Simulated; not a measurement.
# RbIO3, r2SCAN: a self-consistent calculation at fixed positions

Program: an electronic-structure code (development build), plane waves with its own PAW datasets. The cell is strained, with displaced atoms. It was generated, and needn't be a real material.

## Input

Lengths are in Å, energies in eV and positions fractional. Keys for the starting density, mixing and convergence are left out.

```yaml
crystal:
  lattice:
    - [4.473774, -0.005279, 0.071189]
    - [-0.005279, 4.597614, 0.007773]
    - [0.071189, 0.007773, 4.589055]
  atoms:
    - { symbol: Rb, position: [0.035275, 0.058648, 0.041902] }
    - { symbol: I, position: [0.461227, 0.496801, 0.503576] }
    - { symbol: O, position: [0.517262, 0.548878, 0.025338] }
    - { symbol: O, position: [0.010933, 0.467343, 0.51754] }
    - { symbol: O, position: [0.547273, 0.0102, 0.568663] }
kpoints:
  mp_grid: { grid: [4, 4, 4], shift: [0.5, 0.0, 0.0] }
magnetization:
  spin_polarized: false
scf:
  occupations: { method: cold, width: 0.0379 }
  lower_state_search: "off"
hamiltonian:
  pseudopotentials: { kind: paw }
  xc: r2scan
basis:
  ecutwfc: 500
```

## Result

- Free energy: -12506.2826 eV per cell, -2501.2565 eV per atom (its zero depends on the PAW datasets)
- Energy extrapolated to zero smearing: -12506.2826 eV per cell
- Valence electrons: 44
- k-points at the start of the run: 32
- Spin: not polarised

Electrons near each atom are the smooth valence density's integral over a sphere (radii in Å: Rb 1.40, I 1.40, O 0.95). The spheres may overlap, only waves up to 11 Å⁻¹ are summed, and the values aren't ionic charges.

| Atom | Electrons |
|---|---|
| Rb 1 | 7.47 |
| I 2 | 14.76 |
| O 3 | 5.47 |
| O 4 | 5.55 |
| O 5 | 5.45 |

Long-wave Fourier components of the smooth valence density, as the integral over the cell of the density times exp(-iG·r), in electrons:

| h k l | d, Å | Re | Im |
|---|---|---|---|
| 0 1 0 | 4.598 | -12.0 | -2.30 |
| 0 0 1 | 4.587 | -11.7 | 0.67 |
| 1 0 0 | 4.472 | -11.4 | -2.59 |
| 1 0 1 | 3.254 | 8.60 | -0.87 |
| 0 1 1 | 3.253 | 10.5 | 2.08 |
| 0 1 -1 | 3.242 | 10.3 | 0.41 |
| 1 -1 0 | 3.210 | 10.1 | 6.23 |
| 1 1 0 | 3.202 | 8.97 | -0.67 |
| 1 0 -1 | 3.153 | 9.58 | 3.06 |
| 1 1 1 | 2.657 | 4.01 | -9.76 |
| 1 -1 1 | 2.655 | 5.81 | -6.07 |
| 1 -1 -1 | 2.605 | 6.21 | 0.76 |
| 1 1 -1 | 2.595 | 6.55 | -3.30 |
| 0 2 0 | 2.299 | 19.3 | -2.55 |

This state isn't known to be the ground state.
